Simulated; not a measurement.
# PrPb3, PBE: a self-consistent calculation at fixed positions

Program: an electronic-structure code (development build), plane waves with its own PAW datasets. The cell matches entry 1522503 of the Crystallography Open Database, at 0.991 times its volume per atom.

## Input

Lengths are in Å, energies in eV and positions fractional. Keys for the starting density, mixing and convergence are left out.

```yaml
crystal:
  lattice:
    - [4.844906, 0.0, 0.0]
    - [0.0, 4.844906, 0.0]
    - [0.0, 0.0, 4.844906]
  atoms:
    - { symbol: Pr, position: [0.0, 0.0, 0.0] }
    - { symbol: Pb, position: [0.0, 0.5, 0.5] }
    - { symbol: Pb, position: [0.5, 0.0, 0.5] }
    - { symbol: Pb, position: [0.5, 0.5, 0.0] }
kpoints:
  mp_grid: { grid: [4, 4, 4], shift: [0.0, 0.0, 0.0] }
magnetization:
  spin_polarized: false
scf:
  occupations: { method: fermi_dirac }
  lower_state_search: "off"
hamiltonian:
  pseudopotentials: { kind: paw }
  xc: pbe
basis:
  ecutwfc: 420
```

## Result

- Free energy: -42654.8248 eV per cell, -10663.7062 eV per atom (its zero depends on the PAW datasets)
- Energy extrapolated to zero smearing: -42654.6194 eV per cell
- Valence electrons: 55
- k-points at the start of the run: 10
- Spin: not polarised

Electrons near each atom are the smooth valence density's integral over a sphere (radii in Å: Pr 1.40, Pb 1.40). The spheres may overlap, only waves up to 11 Å⁻¹ are summed, and the values aren't ionic charges.

| Atom | Electrons |
|---|---|
| Pr 1 | 10.43 |
| Pb 2 | 12.07 |
| Pb 3 | 12.07 |
| Pb 4 | 12.07 |

Long-wave Fourier components of the smooth valence density, as its integral over the cell times exp(-iG·r), in electrons:

| h k l | d, Å | Re | Im |
|---|---|---|---|
| 0 0 1 | 4.845 | -1.65 | 0.00 |
| 0 1 0 | 4.845 | -1.65 | 0.00 |
| 1 0 0 | 4.845 | -1.65 | 0.00 |
| 0 1 1 | 3.426 | -1.94 | 0.00 |
| 0 1 -1 | 3.426 | -1.94 | 0.00 |
| 1 0 1 | 3.426 | -1.94 | 0.00 |
| 1 0 -1 | 3.426 | -1.94 | 0.00 |
| 1 1 0 | 3.426 | -1.94 | 0.00 |
| 1 -1 0 | 3.426 | -1.94 | 0.00 |
| 1 1 1 | 2.797 | 25.7 | 0.00 |
| 1 1 -1 | 2.797 | 25.7 | 0.00 |
| 1 -1 1 | 2.797 | 25.7 | 0.00 |
| 1 -1 -1 | 2.797 | 25.7 | 0.00 |
| 0 0 2 | 2.422 | 21.1 | 0.00 |

This state isn't known to be the ground state.
